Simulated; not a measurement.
# Fe4P4, PBE: a self-consistent calculation at fixed positions

Program: an electronic-structure code (development build), plane waves with its own PAW datasets. The cell matches entry 9017753 of the Crystallography Open Database, at 1.003 times its volume per atom.

## Input

Lengths are in Å, energies in eV and positions fractional. Keys for the starting density, mixing and convergence are left out.

```yaml
crystal:
  lattice:
    - [5.10384978, 0.0, 0.0]
    - [0.0, 3.25409211, 0.0]
    - [0.0, 0.0, 5.70041665]
  atoms:
    - { symbol: Fe, position: [0.0015, 0.25, 0.2007], spin: 4.0 }
    - { symbol: Fe, position: [0.4985, 0.75, 0.7007], spin: -4.0 }
    - { symbol: Fe, position: [0.5015, 0.25, 0.2993], spin: 4.0 }
    - { symbol: Fe, position: [0.9985, 0.75, 0.7993], spin: -4.0 }
    - { symbol: P, position: [0.1926, 0.25, 0.5775] }
    - { symbol: P, position: [0.3074, 0.75, 0.0775] }
    - { symbol: P, position: [0.6926, 0.25, 0.9225] }
    - { symbol: P, position: [0.8074, 0.75, 0.4225] }
kpoints:
  mp_grid: { grid: [4, 6, 3], shift: [0.5, 0.0, 0.0] }
magnetization:
  spin_polarized: true
scf:
  occupations: { method: fermi_dirac }
hamiltonian:
  pseudopotentials: { kind: paw }
  xc: pbe
basis:
  ecutwfc: 420
```

## Result

- Free energy: -20949.5150 eV per cell, -2618.6894 eV per atom (its zero depends on the PAW datasets)
- Energy extrapolated to zero smearing: -20949.4127 eV per cell
- Valence electrons: 84
- k-points at the start of the run: 16
- Spin: collinear
- Total spin moment of the cell: about 0.0 μB

Electrons near each atom are the smooth valence density's integral over a sphere (radii in Å: Fe 1.40, P 1.39). The spheres may overlap, only waves up to 11 Å⁻¹ are summed, and the values aren't ionic charges. The spin moments are the program's own, from other spheres that don't overlap.

| Atom | Electrons | Spin moment, μB |
|---|---|---|
| Fe 1 | 16.48 | 0.51 |
| Fe 2 | 16.48 | -0.51 |
| Fe 3 | 16.48 | 0.51 |
| Fe 4 | 16.48 | -0.51 |
| P 5 | 5.08 | 0.00 |
| P 6 | 5.08 | 0.00 |
| P 7 | 5.08 | 0.00 |
| P 8 | 5.08 | 0.00 |

Long-wave Fourier components of the smooth valence density, as its integral over the cell times exp(-iG·r), in electrons:

| h k l | d, Å | Re | Im |
|---|---|---|---|
| 1 0 1 | 3.802 | 12.4 | 0.00 |
| 1 0 -1 | 3.802 | 12.4 | 0.00 |
| 0 0 2 | 2.850 | -32.8 | 0.00 |
| 0 1 1 | 2.826 | -39.4 | 0.00 |
| 0 1 -1 | 2.826 | 39.4 | 0.00 |
| 2 0 0 | 2.552 | 37.9 | 0.00 |
| 1 0 2 | 2.489 | -3.34 | 0.00 |
| 1 0 -2 | 2.489 | 3.34 | 0.00 |
| 1 1 1 | 2.472 | 3.26 | 0.00 |
| 1 1 -1 | 2.472 | 3.26 | 0.00 |
| 1 -1 1 | 2.472 | -3.26 | 0.00 |
| 1 -1 -1 | 2.472 | -3.26 | 0.00 |
| 2 0 1 | 2.329 | 0.37 | 0.00 |
| 2 0 -1 | 2.329 | -0.37 | 0.00 |

This state isn't known to be the ground state.
